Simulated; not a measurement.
# Ba2Ti4S6, a composed functional: a self-consistent calculation at fixed positions

Program: an electronic-structure code (development build), plane waves with its own PAW datasets. The cell is a known structure type with other elements put in, at an estimated volume. It was generated, and needn't be a real material.

## Input

Lengths are in Å, energies in eV and positions fractional. Keys for the starting density, mixing and convergence are left out.

```yaml
crystal:
  lattice:
    - [4.4902149, 5.73526744, 0.0]
    - [4.4902149, -5.73526744, 0.0]
    - [0.0, 0.0, -5.40451398]
  atoms:
    - { symbol: Ba, position: [0.6859, 0.3141, 0.75] }
    - { symbol: Ba, position: [0.3141, 0.6859, 0.25] }
    - { symbol: Ti, position: [0.8464, 0.8464, 0.0] }
    - { symbol: Ti, position: [0.1536, 0.1536, 0.5] }
    - { symbol: Ti, position: [0.1536, 0.1536, 0.0] }
    - { symbol: Ti, position: [0.8464, 0.8464, 0.5] }
    - { symbol: S, position: [0.5842, 0.8306, 0.75] }
    - { symbol: S, position: [0.4158, 0.1694, 0.25] }
    - { symbol: S, position: [0.8306, 0.5842, 0.25] }
    - { symbol: S, position: [0.1694, 0.4158, 0.75] }
    - { symbol: S, position: [0.1147, 0.8853, 0.75] }
    - { symbol: S, position: [0.8853, 0.1147, 0.25] }
kpoints:
  mp_grid: { grid: [3, 3, 4], shift: [0.5, 0.5, 0.0] }
magnetization:
  spin_polarized: false
scf:
  occupations: { method: fermi_dirac }
  lower_state_search: "off"
hamiltonian:
  pseudopotentials: { kind: paw }
  xc:
    exchange: { pbe: { weight: 1.0, kappa: 0.834, mu: 0.1137 } }
    correlation: pbesol
basis:
  ecutwfc: 420
```

## Result

- Free energy: -26902.7055 eV per cell, -2241.8921 eV per atom (its zero depends on the PAW datasets)
- Energy extrapolated to zero smearing: -26902.5553 eV per cell
- Valence electrons: 104
- k-points at the start of the run: 12
- Spin: not polarised

Electrons near each atom are the smooth valence density's integral over a sphere (radii in Å: Ba 1.40, Ti 1.40, S 1.32). The spheres may overlap, only waves up to 11 Å⁻¹ are summed, and the values aren't ionic charges.

| Atom | Electrons |
|---|---|
| Ba 1 | 7.30 |
| Ba 2 | 7.30 |
| Ti 3 | 11.44 |
| Ti 4 | 11.44 |
| Ti 5 | 11.44 |
| Ti 6 | 11.44 |
| S 7 | 5.42 |
| S 8 | 5.42 |
| S 9 | 5.42 |
| S 10 | 5.42 |
| S 11 | 5.64 |
| S 12 | 5.64 |

Long-wave Fourier components of the smooth valence density, as its integral over the cell times exp(-iG·r), in electrons:

| h k l | d, Å | Re | Im |
|---|---|---|---|
| 0 1 0 | 7.071 | 22.3 | 0.00 |
| 1 0 0 | 7.071 | 22.3 | 0.00 |
| 1 -1 0 | 5.735 | 32.9 | 0.00 |
| 1 1 0 | 4.490 | -7.64 | 0.00 |
| 0 1 1 | 4.294 | 1.83 | 0.00 |
| 0 1 -1 | 4.294 | -1.83 | 0.00 |
| 1 0 1 | 4.294 | -1.83 | 0.00 |
| 1 0 -1 | 4.294 | 1.83 | 0.00 |
| 1 -1 1 | 3.933 | -0.54 | 0.00 |
| 1 -1 -1 | 3.933 | 0.54 | 0.00 |
| 0 2 0 | 3.535 | -17.0 | 0.00 |
| 2 0 0 | 3.535 | -17.0 | 0.00 |
| 1 -2 0 | 3.518 | 25.8 | 0.00 |
| 2 -1 0 | 3.518 | 25.8 | 0.00 |

This state isn't known to be the ground state.
